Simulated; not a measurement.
# AgZn, PBE: a self-consistent calculation at fixed positions

Program: an electronic-structure code (development build), plane waves with its own PAW datasets. The system is an isolated atom, molecule or cluster in a periodic box.

## Input

Lengths are in Å, energies in eV and positions fractional. Keys for the starting density, mixing and convergence are left out.

```yaml
crystal:
  lattice:
    - [8.979075, 0.0, 0.0]
    - [0.0, 8.446686, 0.0]
    - [0.0, 0.0, 8.414069]
  atoms:
    - { symbol: Ag, position: [0.572955, 0.30551, 0.886229] }
    - { symbol: Zn, position: [0.757463, 0.38214, 0.151347] }
kpoints:
  mp_grid: { grid: [1, 1, 1], shift: [0.0, 0.0, 0.0] }
magnetization:
  spin_polarized: false
scf:
  occupations: { method: fermi_dirac }
  lower_state_search: "off"
hamiltonian:
  pseudopotentials: { kind: paw }
  xc: pbe
basis:
  ecutwfc: 420
```

## Result

- Free energy: -10906.3927 eV per cell, -5453.1964 eV per atom (its zero depends on the PAW datasets)
- Energy extrapolated to zero smearing: -10906.3234 eV per cell
- Valence electrons: 31
- k-points at the start of the run: 1
- Spin: not polarised

Electrons near each atom are the smooth valence density's integral over a sphere (radii in Å: Ag 1.40, Zn 1.40). The spheres may overlap, only waves up to 11 Å⁻¹ are summed, and the values aren't ionic charges.

| Atom | Electrons |
|---|---|
| Ag 1 | 17.83 |
| Zn 2 | 10.82 |

Long-wave Fourier components of the smooth valence density, as its integral over the cell times exp(-iG·r), in electrons:

| h k l | d, Å | Re | Im |
|---|---|---|---|
| 1 0 0 | 8.979 | -15.7 | 19.3 |
| 0 1 0 | 8.447 | -14.5 | -24.5 |
| 0 0 1 | 8.414 | 20.1 | 2.57 |
| 1 1 0 | 6.152 | 19.2 | 3.50 |
| 1 -1 0 | 6.152 | -9.52 | -24.6 |
| 1 0 1 | 6.140 | -7.51 | 1.56 |
| 1 0 -1 | 6.140 | -15.1 | 22.4 |
| 0 1 1 | 5.961 | -4.44 | -13.6 |
| 0 1 -1 | 5.961 | -13.5 | -18.9 |
| 1 1 1 | 4.966 | -1.03 | 6.19 |
| 1 1 -1 | 4.966 | 26.4 | 1.55 |
| 1 -1 1 | 4.966 | -0.96 | -11.6 |
| 1 -1 -1 | 4.966 | -10.2 | -21.2 |
| 2 0 0 | 4.489 | -0.45 | -11.5 |

This state isn't known to be the ground state.
